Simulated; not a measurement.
# HgS4Cd, LDA: a self-consistent calculation at fixed positions

Program: an electronic-structure code (development build), plane waves with its own PAW datasets. The cell is strained, with displaced atoms. It was generated, and needn't be a real material.

## Input

Lengths are in Å, energies in eV and positions fractional. Keys for the starting density, mixing and convergence are left out.

```yaml
crystal:
  lattice:
    - [0.015494, 0.085255, 4.371832]
    - [5.872408, -5.578524, 2.093438]
    - [6.052819, 5.774428, -2.052359]
  atoms:
    - { symbol: Hg, position: [0.070068, 0.995682, 0.034695] }
    - { symbol: S, position: [0.403936, 0.009747, 0.270434] }
    - { symbol: S, position: [0.493067, 0.282891, 0.969776] }
    - { symbol: S, position: [0.119023, 0.006351, 0.696776] }
    - { symbol: S, position: [0.87042, 0.697594, 0.947329] }
    - { symbol: Cd, position: [0.707704, 0.531811, 0.490034] }
kpoints:
  mp_grid: { grid: [4, 3, 2], shift: [0.5, 0.5, 0.5] }
magnetization:
  spin_polarized: false
scf:
  occupations: { method: methfessel_paxton, width: 0.0356 }
  lower_state_search: "off"
hamiltonian:
  pseudopotentials: { kind: paw }
  xc: lda
basis:
  ecutwfc: 420
```

## Result

- Free energy: -25106.8235 eV per cell, -4184.4706 eV per atom (its zero depends on the PAW datasets)
- Energy extrapolated to zero smearing: -25106.8229 eV per cell
- Valence electrons: 64
- k-points at the start of the run: 12
- Spin: not polarised

Electrons near each atom are the smooth valence density's integral over a sphere (radii in Å: Hg 1.40, S 1.32, Cd 1.40). The spheres may overlap, only waves up to 11 Å⁻¹ are summed, and the values aren't ionic charges.

| Atom | Electrons |
|---|---|
| Hg 1 | 18.53 |
| S 2 | 5.04 |
| S 3 | 4.71 |
| S 4 | 4.71 |
| S 5 | 4.73 |
| Cd 6 | 18.48 |

Long-wave Fourier components of the smooth valence density, as its integral over the cell times exp(-iG·r), in electrons:

| h k l | d, Å | Re | Im |
|---|---|---|---|
| 0 0 1 | 8.390 | 7.43 | -2.67 |
| 0 1 0 | 8.115 | 8.11 | 3.50 |
| 0 1 1 | 5.960 | 29.2 | -6.87 |
| 0 1 -1 | 5.713 | 29.7 | 0.37 |
| 0 0 2 | 4.195 | 29.5 | -2.15 |
| 1 0 0 | 4.135 | 8.09 | 6.66 |
| 1 1 0 | 4.110 | 11.5 | -21.3 |
| 1 0 -1 | 4.094 | 16.9 | -21.1 |
| 0 2 0 | 4.057 | 30.6 | -6.87 |
| 1 1 -1 | 4.029 | 12.3 | 14.3 |
| 0 1 2 | 3.792 | -10.3 | -7.16 |
| 0 2 1 | 3.715 | -6.90 | 0.56 |
| 0 1 -2 | 3.664 | -8.08 | 13.1 |
| 0 2 -1 | 3.594 | -6.82 | 11.6 |

This state isn't known to be the ground state.
